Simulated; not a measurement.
# Pd3Se8As2, RPBE: a self-consistent calculation at fixed positions

Program: an electronic-structure code (development build), plane waves with its own PAW datasets. The cell is a known structure type with other elements put in, at an estimated volume. It was generated, and needn't be a real material.

## Input

Lengths are in Å, energies in eV and positions fractional. Keys for the starting density, mixing and convergence are left out.

```yaml
crystal:
  lattice:
    - [7.162432, 0.0, 0.0]
    - [-3.581216, 6.202848, 0.0]
    - [0.0, 0.0, 7.584676]
  atoms:
    - { symbol: Pd, position: [0.5, 0.0, 0.0] }
    - { symbol: Pd, position: [0.0, 0.5, 0.0] }
    - { symbol: Pd, position: [0.5, 0.5, 0.0] }
    - { symbol: Se, position: [0.174, 0.826, 0.177] }
    - { symbol: Se, position: [0.174, 0.348, 0.177] }
    - { symbol: Se, position: [0.652, 0.826, 0.177] }
    - { symbol: Se, position: [0.826, 0.174, 0.823] }
    - { symbol: Se, position: [0.348, 0.174, 0.823] }
    - { symbol: Se, position: [0.826, 0.652, 0.823] }
    - { symbol: As, position: [0.3333, 0.6667, 0.3] }
    - { symbol: As, position: [0.6667, 0.3333, 0.7] }
    - { symbol: Se, position: [0.3333, 0.6667, 0.58] }
    - { symbol: Se, position: [0.6667, 0.3333, 0.42] }
kpoints:
  mp_grid: { grid: [3, 3, 3], shift: [0.0, 0.0, 0.5] }
magnetization:
  spin_polarized: false
scf:
  occupations: { method: fermi_dirac, width: 0.0228 }
  lower_state_search: "off"
hamiltonian:
  pseudopotentials: { kind: paw }
  xc: rpbe
basis:
  ecutwfc: 420
```

## Result

- Free energy: -74465.4297 eV per cell, -5728.1100 eV per atom (its zero depends on the PAW datasets)
- Energy extrapolated to zero smearing: -74465.4297 eV per cell
- Valence electrons: 212
- k-points at the start of the run: 10
- Spin: not polarised

Electrons near each atom are the smooth valence density's integral over a sphere (radii in Å: Pd 1.40, Se 1.40, As 1.40). The spheres may overlap, only waves up to 11 Å⁻¹ are summed, and the values aren't ionic charges.

| Atom | Electrons |
|---|---|
| Pd 1 | 17.51 |
| Pd 2 | 17.51 |
| Pd 3 | 17.51 |
| Se 4 | 15.31 |
| Se 5 | 15.31 |
| Se 6 | 15.31 |
| Se 7 | 15.31 |
| Se 8 | 15.31 |
| Se 9 | 15.31 |
| As 10 | 15.04 |
| As 11 | 15.04 |
| Se 12 | 15.17 |
| Se 13 | 15.17 |

Long-wave Fourier components of the smooth valence density, as its integral over the cell times exp(-iG·r), in electrons:

| h k l | d, Å | Re | Im |
|---|---|---|---|
| 0 0 1 | 7.585 | 54.6 | 0.00 |
| 1 -1 0 | 6.203 | -34.2 | 0.00 |
| 0 1 0 | 6.203 | -34.1 | 0.00 |
| 1 0 0 | 6.203 | -34.1 | 0.00 |
| 1 -1 1 | 4.802 | 37.0 | 0.00 |
| 1 -1 -1 | 4.802 | -27.5 | 0.00 |
| 0 1 1 | 4.802 | 37.0 | 0.00 |
| 0 1 -1 | 4.802 | -27.5 | 0.00 |
| 1 0 1 | 4.802 | -27.5 | 0.00 |
| 1 0 -1 | 4.802 | 37.0 | 0.00 |
| 0 0 2 | 3.792 | -9.02 | 0.00 |
| 1 -2 0 | 3.581 | 9.37 | 0.00 |
| 2 -1 0 | 3.581 | 9.37 | 0.00 |
| 1 1 0 | 3.581 | 9.37 | 0.00 |

This state isn't known to be the ground state.
